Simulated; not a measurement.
# BaAg2S2, r2SCAN: a self-consistent calculation at fixed positions

Program: an electronic-structure code (development build), plane waves with its own PAW datasets. The cell is strained, with displaced atoms. It was generated, and needn't be a real material.

## Input

Lengths are in Å, energies in eV and positions fractional. Keys for the starting density, mixing and convergence are left out.

```yaml
crystal:
  lattice:
    - [4.219693, -0.002827, 0.013598]
    - [-2.112294, 3.648619, -0.005827]
    - [0.022304, 0.00184, 6.909297]
  atoms:
    - { symbol: Ba, position: [0.973393, 0.019807, 0.992489] }
    - { symbol: Ag, position: [0.318825, 0.65416, 0.625885] }
    - { symbol: Ag, position: [0.674345, 0.327667, 0.37545] }
    - { symbol: S, position: [0.31126, 0.704018, 0.278438] }
    - { symbol: S, position: [0.697845, 0.349967, 0.746191] }
kpoints:
  mp_grid: { grid: [5, 5, 3], shift: [0.5, 0.5, 0.0] }
magnetization:
  spin_polarized: false
scf:
  occupations: { method: fermi_dirac }
  lower_state_search: "off"
hamiltonian:
  pseudopotentials: { kind: paw }
  xc: r2scan
basis:
  ecutwfc: 500
```

## Result

- Free energy: -22988.4628 eV per cell, -4597.6926 eV per atom (its zero depends on the PAW datasets)
- Energy extrapolated to zero smearing: -22988.4628 eV per cell
- Valence electrons: 60
- k-points at the start of the run: 38
- Spin: not polarised

Electrons near each atom are the smooth valence density's integral over a sphere (radii in Å: Ba 1.40, Ag 1.40, S 1.32). The spheres may overlap, only waves up to 11 Å⁻¹ are summed, and the values aren't ionic charges.

| Atom | Electrons |
|---|---|
| Ba 1 | 7.46 |
| Ag 2 | 18.22 |
| Ag 3 | 18.23 |
| S 4 | 5.56 |
| S 5 | 5.53 |

Long-wave Fourier components of the smooth valence density, as the integral over the cell of the density times exp(-iG·r), in electrons:

| h k l | d, Å | Re | Im |
|---|---|---|---|
| 0 0 1 | 6.909 | -17.8 | 0.54 |
| 1 -1 0 | 3.655 | -15.8 | 1.21 |
| 1 0 0 | 3.650 | -10.4 | 0.60 |
| 0 1 0 | 3.647 | -13.2 | -0.92 |
| 0 0 2 | 3.455 | -2.24 | 1.42 |
| 1 -1 1 | 3.238 | 2.72 | 1.80 |
| 1 0 1 | 3.235 | 23.6 | 1.86 |
| 0 1 1 | 3.226 | 2.95 | -2.02 |
| 0 1 -1 | 3.225 | 24.5 | 1.40 |
| 1 -1 -1 | 3.224 | 25.8 | -0.74 |
| 1 0 -1 | 3.220 | 0.94 | 0.54 |
| 1 -1 2 | 2.517 | 22.6 | 0.03 |
| 1 0 2 | 2.517 | -15.6 | -0.01 |
| 0 1 2 | 2.509 | 22.0 | 0.53 |

This state isn't known to be the ground state.
